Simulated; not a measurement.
# Au2I6Cs2, a composed functional: a self-consistent calculation at fixed positions

Program: an electronic-structure code (development build), plane waves with its own PAW datasets. The cell is a known structure type with other elements put in, at an estimated volume, with no exact symmetry. It was generated, and needn't be a real material.

## Input

Lengths are in Å, energies in eV and positions fractional. Keys for the starting density, mixing and convergence are left out.

```yaml
crystal:
  lattice:
    - [-0.01394296, 8.04047945, -0.01008648]
    - [8.00605831, -0.01394296, 0.05440635]
    - [3.95634982, 4.02062879, -5.83663688]
  atoms:
    - { symbol: Au, position: [0.96865, 0.028484, 0.026096] }
    - { symbol: Au, position: [0.558588, 0.544078, 0.928236] }
    - { symbol: I, position: [0.223027, 0.220842, 0.011579] }
    - { symbol: I, position: [0.237637, 0.757986, 0.000663] }
    - { symbol: I, position: [0.738809, 0.754829, 0.081794] }
    - { symbol: I, position: [0.746697, 0.203175, 0.037681] }
    - { symbol: I, position: [0.715507, 0.703002, 0.574747] }
    - { symbol: I, position: [0.247498, 0.253852, 0.468666] }
    - { symbol: Cs, position: [0.755921, 0.204077, 0.531092] }
    - { symbol: Cs, position: [0.222214, 0.791433, 0.490323] }
kpoints:
  mp_grid: { grid: [3, 3, 3], shift: [0.0, 0.0, 0.0] }
magnetization:
  spin_polarized: false
scf:
  occupations: { method: fermi_dirac }
  lower_state_search: "off"
hamiltonian:
  pseudopotentials: { kind: paw }
  xc: { exchange: b88, correlation: pbe }
basis:
  ecutwfc: 420
```

## Result

- Free energy: -82979.6167 eV per cell, -8297.9617 eV per atom (its zero depends on the PAW datasets)
- Energy extrapolated to zero smearing: -82979.6090 eV per cell
- Valence electrons: 158
- k-points at the start of the run: 14
- Spin: not polarised

Electrons near each atom are the smooth valence density's integral over a sphere (radii in Å: Au 1.40, I 1.40, Cs 1.40). The spheres may overlap, only waves up to 11 Å⁻¹ are summed, and the values aren't ionic charges.

| Atom | Electrons |
|---|---|
| Au 1 | 18.24 |
| Au 2 | 18.26 |
| I 3 | 15.20 |
| I 4 | 15.06 |
| I 5 | 15.15 |
| I 6 | 15.38 |
| I 7 | 15.75 |
| I 8 | 15.09 |
| Cs 9 | 6.69 |
| Cs 10 | 6.70 |

Long-wave Fourier components of the smooth valence density, as the integral over the cell of the density times exp(-iG·r), in electrons:

| h k l | d, Å | Re | Im |
|---|---|---|---|
| 0 1 0 | 6.652 | 7.68 | 1.90 |
| 1 0 1 | 6.637 | 2.10 | -2.41 |
| 1 0 0 | 6.622 | 1.58 | 9.23 |
| 0 1 1 | 6.569 | 3.14 | -10.5 |
| 0 0 1 | 5.858 | 46.9 | -2.59 |
| 1 -1 0 | 5.683 | 49.1 | 6.61 |
| 1 1 1 | 5.663 | 50.3 | 1.65 |
| 1 -1 1 | 4.102 | 13.4 | 10.2 |
| 1 1 0 | 4.088 | 11.7 | -14.4 |
| 1 -1 -1 | 4.056 | 7.28 | 4.98 |
| 1 1 2 | 4.056 | 19.5 | 5.47 |
| 2 0 1 | 4.020 | 12.7 | 4.00 |
| 0 2 1 | 4.003 | 13.2 | -5.35 |
| 0 1 -1 | 3.529 | 14.6 | 12.1 |

This state isn't known to be the ground state.
